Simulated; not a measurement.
# As2, PBE0: a self-consistent calculation at fixed positions

Program: an electronic-structure code (development build), plane waves with its own PAW datasets. The cell matches entry 9009652 of the Crystallography Open Database, at 0.972 times its volume per atom.

## Input

Lengths are in Å, energies in eV and positions fractional. Keys for the starting density, mixing and convergence are left out.

```yaml
crystal:
  lattice:
    - [1.862142, 3.225322, 0.0]
    - [-1.862142, 3.225322, 0.0]
    - [0.0, -2.150214, 3.482618]
  atoms:
    - { symbol: As, position: [0.22707, 0.22707, 0.68121] }
    - { symbol: As, position: [0.77293, 0.77293, 0.31879] }
kpoints:
  mp_grid: { grid: [4, 4, 3], shift: [0, 0, 0] }
magnetization:
  spin_polarized: false
scf:
  occupations: { method: fermi_dirac }
hamiltonian:
  pseudopotentials: { kind: paw }
  xc: pbe0
basis:
  ecutwfc: 420
```

## Result

The hybrid ran on the mesh above. Its free energy and density were then corrected to a 6×6×5 mesh, by adding the change that a PBE run showed between the two meshes.

- Free energy: -9714.3283 eV per cell, -4857.1641 eV per atom (its zero depends on the PAW datasets)
- Valence electrons: 30
- k-points at the start of the run: 17
- Spin: not polarised

Electrons near each atom are the smooth valence density's integral over a sphere (radii in Å: As 1.40). The spheres may overlap, only waves up to 11 Å⁻¹ are summed, and the values aren't ionic charges.

| Atom | Electrons |
|---|---|
| As 1 | 14.05 |
| As 2 | 14.05 |

Long-wave Fourier components of the smooth valence density, as its integral over the cell times exp(-iG·r), in electrons:

| h k l | d, Å | Re | Im |
|---|---|---|---|
| 0 0 1 | 3.483 | -9.08 | 0.00 |
| 0 1 0 | 3.082 | 2.92 | 0.00 |
| 1 0 0 | 3.082 | 2.92 | 0.00 |
| 1 1 -1 | 3.082 | 2.93 | 0.00 |
| 0 1 -1 | 2.744 | -18.1 | 0.00 |
| 1 0 -1 | 2.744 | -18.1 | 0.00 |
| 1 1 0 | 2.744 | -18.1 | 0.00 |
| 0 1 1 | 2.030 | 12.1 | 0.00 |
| 1 0 1 | 2.030 | 12.1 | 0.00 |
| 1 1 -2 | 2.030 | 12.1 | 0.00 |
| 1 2 -1 | 1.862 | 13.3 | 0.00 |
| 2 1 -1 | 1.862 | 13.3 | 0.00 |
| 1 -1 0 | 1.862 | 13.3 | 0.00 |
| 0 1 -2 | 1.754 | 8.12 | 0.00 |

This state isn't known to be the ground state.
